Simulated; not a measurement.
# ZnP2K3, PBE: a self-consistent calculation at fixed positions

Program: an electronic-structure code (development build), plane waves with its own PAW datasets. The cell is a crystal's, with a point defect. It was generated, and needn't be a real material.

## Input

Lengths are in Å, energies in eV and positions fractional. Keys for the starting density, mixing and convergence are left out.

```yaml
crystal:
  lattice:
    - [5.710514, -0.052153, 0.028575]
    - [-2.900423, 4.944496, -0.064837]
    - [0.074004, -3.368604, 8.800878]
  atoms:
    - { symbol: Zn, position: [0.988641, 0.977208, 0.004059] }
    - { symbol: P, position: [0.070004, 0.141256, 0.265472] }
    - { symbol: P, position: [0.914803, 0.830363, 0.753378] }
    - { symbol: K, position: [0.360645, 0.750589, 0.181388] }
    - { symbol: K, position: [0.258554, 0.445207, 0.646324] }
    - { symbol: K, position: [0.784757, 0.599945, 0.376058] }
kpoints:
  mp_grid: { grid: [4, 4, 2], shift: [0.5, 0.5, 0.5] }
magnetization:
  spin_polarized: false
scf:
  occupations: { method: gaussian, width: 0.079 }
  lower_state_search: "off"
hamiltonian:
  pseudopotentials: { kind: paw }
  xc: pbe
basis:
  ecutwfc: 420
```

## Result

- Free energy: -9444.7852 eV per cell, -1574.1309 eV per atom (its zero depends on the PAW datasets)
- Energy extrapolated to zero smearing: -9444.7656 eV per cell
- Valence electrons: 49
- k-points at the start of the run: 16
- Spin: not polarised

Electrons near each atom are the smooth valence density's integral over a sphere (radii in Å: Zn 1.40, P 1.39, K 1.40). The spheres may overlap, only waves up to 11 Å⁻¹ are summed, and the values aren't ionic charges.

| Atom | Electrons |
|---|---|
| Zn 1 | 11.36 |
| P 2 | 4.34 |
| P 3 | 4.29 |
| K 4 | 7.83 |
| K 5 | 7.82 |
| K 6 | 7.84 |

Long-wave Fourier components of the smooth valence density, as its integral over the cell times exp(-iG·r), in electrons:

| h k l | d, Å | Re | Im |
|---|---|---|---|
| 0 0 1 | 8.765 | 3.71 | -6.90 |
| 1 -1 0 | 4.874 | 16.7 | 3.39 |
| 0 1 -1 | 4.851 | 12.8 | 5.25 |
| 1 0 0 | 4.815 | 13.3 | -4.33 |
| 1 -1 1 | 4.684 | 2.07 | 5.91 |
| 1 0 -1 | 4.594 | 5.15 | -3.91 |
| 0 1 0 | 4.575 | 2.13 | 9.95 |
| 0 0 2 | 4.383 | -2.76 | -4.43 |
| 0 1 -2 | 3.977 | 8.11 | -2.89 |
| 1 -1 -1 | 3.933 | 6.27 | -2.68 |
| 1 0 1 | 3.925 | 8.91 | 0.25 |
| 1 -1 2 | 3.649 | 20.3 | -0.79 |
| 1 0 -2 | 3.588 | 21.8 | 0.53 |
| 0 1 1 | 3.556 | 20.7 | 1.02 |

This state isn't known to be the ground state.
